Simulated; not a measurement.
# Se12Er4, r2SCAN: a self-consistent calculation at fixed positions

Program: an electronic-structure code (development build), plane waves with its own PAW datasets. The cell is a known structure type with other elements put in, at an estimated volume. It was generated, and needn't be a real material.

## Input

Lengths are in Å, energies in eV and positions fractional. Keys for the starting density, mixing and convergence are left out.

```yaml
crystal:
  lattice:
    - [7.839933, 0.0, 0.0]
    - [0.0, 8.364762, 0.0]
    - [0.0, 0.0, 5.277179]
  atoms:
    - { symbol: Se, position: [0.522, 0.25, 0.584] }
    - { symbol: Se, position: [0.978, 0.75, 0.084] }
    - { symbol: Se, position: [0.022, 0.25, 0.916] }
    - { symbol: Se, position: [0.478, 0.75, 0.416] }
    - { symbol: Er, position: [0.368, 0.25, 0.061] }
    - { symbol: Er, position: [0.132, 0.75, 0.561] }
    - { symbol: Er, position: [0.868, 0.25, 0.439] }
    - { symbol: Er, position: [0.632, 0.75, 0.939] }
    - { symbol: Se, position: [0.165, 0.066, 0.384] }
    - { symbol: Se, position: [0.335, 0.934, 0.884] }
    - { symbol: Se, position: [0.665, 0.434, 0.116] }
    - { symbol: Se, position: [0.835, 0.566, 0.616] }
    - { symbol: Se, position: [0.835, 0.934, 0.616] }
    - { symbol: Se, position: [0.665, 0.066, 0.116] }
    - { symbol: Se, position: [0.335, 0.566, 0.884] }
    - { symbol: Se, position: [0.165, 0.434, 0.384] }
kpoints:
  mp_grid: { grid: [3, 2, 4], shift: [0.5, 0.5, 0.5] }
magnetization:
  spin_polarized: false
scf:
  occupations: { method: fermi_dirac }
  lower_state_search: standard
hamiltonian:
  pseudopotentials: { kind: paw }
  xc: r2scan
basis:
  ecutwfc: 500
```

## Result

- Free energy: -114135.9332 eV per cell, -7133.4958 eV per atom (its zero depends on the PAW datasets)
- Energy extrapolated to zero smearing: -114135.2244 eV per cell
- Valence electrons: 280
- k-points at the start of the run: 12 (the crystal's symmetry wasn't imposed)
- Spin: not polarised

Electrons near each atom are the smooth valence density's integral over a sphere (radii in Å: Se 1.40, Er 1.40). The spheres may overlap, only waves up to 11 Å⁻¹ are summed, and the values aren't ionic charges.

| Atom | Electrons |
|---|---|
| Se 1 | 14.94 |
| Se 2 | 14.94 |
| Se 3 | 14.94 |
| Se 4 | 14.94 |
| Er 5 | 20.09 |
| Er 6 | 20.09 |
| Er 7 | 20.09 |
| Er 8 | 20.09 |
| Se 9 | 14.99 |
| Se 10 | 14.99 |
| Se 11 | 14.98 |
| Se 12 | 14.98 |
| Se 13 | 14.99 |
| Se 14 | 14.99 |
| Se 15 | 14.98 |
| Se 16 | 14.98 |

Long-wave Fourier components of the smooth valence density, as its integral over the cell times exp(-iG·r), in electrons:

| h k l | d, Å | Re | Im |
|---|---|---|---|
| 0 1 1 | 4.463 | -28.2 | 0.00 |
| 0 1 -1 | 4.463 | 28.2 | 0.00 |
| 1 0 1 | 4.378 | -38.9 | 0.00 |
| 1 0 -1 | 4.378 | -38.9 | 0.00 |
| 0 2 0 | 4.182 | -50.9 | 0.00 |
| 2 0 0 | 3.920 | -5.88 | 0.00 |
| 1 1 1 | 3.879 | -25.8 | 0.00 |
| 1 1 -1 | 3.879 | -25.8 | 0.00 |
| 1 -1 1 | 3.879 | 25.8 | 0.00 |
| 1 -1 -1 | 3.879 | 25.8 | 0.00 |
| 2 1 0 | 3.550 | 16.8 | 0.00 |
| 2 -1 0 | 3.550 | -16.8 | 0.00 |
| 2 0 1 | 3.147 | -23.8 | 0.00 |
| 2 0 -1 | 3.147 | 23.8 | 0.00 |

This state isn't known to be the ground state.
